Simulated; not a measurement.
# InPrTl2, r2SCAN: a self-consistent calculation at fixed positions

Program: an electronic-structure code (development build), plane waves with its own PAW datasets. The cell is a known structure type with other elements put in, then strained and with its atoms displaced. It was generated, and needn't be a real material.

## Input

Lengths are in Å, energies in eV and positions fractional. Keys for the starting density, mixing and convergence are left out.

```yaml
crystal:
  lattice:
    - [-0.001226, 3.834137, 3.809899]
    - [3.79076, -0.02167, 3.830343]
    - [3.755196, 3.819017, 0.013894]
  atoms:
    - { symbol: In, position: [0.968191, 0.023824, 0.95891] }
    - { symbol: Pr, position: [0.551386, 0.477462, 0.47471] }
    - { symbol: Tl, position: [0.273648, 0.21737, 0.231831] }
    - { symbol: Tl, position: [0.704266, 0.707733, 0.81609] }
kpoints:
  mp_grid: { grid: [4, 4, 4], shift: [0.0, 0.0, 0.0] }
magnetization:
  spin_polarized: false
scf:
  occupations: { method: tetrahedron }
  lower_state_search: standard
hamiltonian:
  pseudopotentials: { kind: paw }
  xc: r2scan
basis:
  ecutwfc: 500
```

## Result

- Free energy: -35476.8111 eV per cell, -8869.2028 eV per atom (its zero depends on the PAW datasets)
- Valence electrons: 52
- k-points at the start of the run: 36
- Spin: not polarised

Electrons near each atom are the smooth valence density's integral over a sphere (radii in Å: In 1.40, Pr 1.40, Tl 1.40). The spheres may overlap, only waves up to 11 Å⁻¹ are summed, and the values aren't ionic charges.

| Atom | Electrons |
|---|---|
| In 1 | 11.40 |
| Pr 2 | 10.45 |
| Tl 3 | 11.40 |
| Tl 4 | 11.43 |

Long-wave Fourier components of the smooth valence density, as its integral over the cell times exp(-iG·r), in electrons:

| h k l | d, Å | Re | Im |
|---|---|---|---|
| 0 1 0 | 4.427 | 0.85 | -2.76 |
| 1 0 0 | 4.395 | -2.36 | 4.39 |
| 1 1 1 | 4.393 | 0.70 | 3.15 |
| 0 0 1 | 4.372 | 6.14 | 0.38 |
| 1 0 1 | 3.837 | -1.78 | 4.17 |
| 1 1 0 | 3.813 | 0.33 | -5.96 |
| 0 1 1 | 3.773 | -0.69 | 1.76 |
| 0 1 -1 | 2.707 | 21.8 | 1.59 |
| 1 -1 0 | 2.704 | 22.6 | -1.78 |
| 2 1 1 | 2.703 | 22.2 | 4.35 |
| 1 2 1 | 2.694 | 22.7 | 6.25 |
| 1 1 2 | 2.678 | 21.8 | 4.31 |
| 1 0 -1 | 2.670 | 21.2 | -0.26 |
| 1 -1 1 | 2.318 | 1.98 | 4.13 |

This state isn't known to be the ground state.
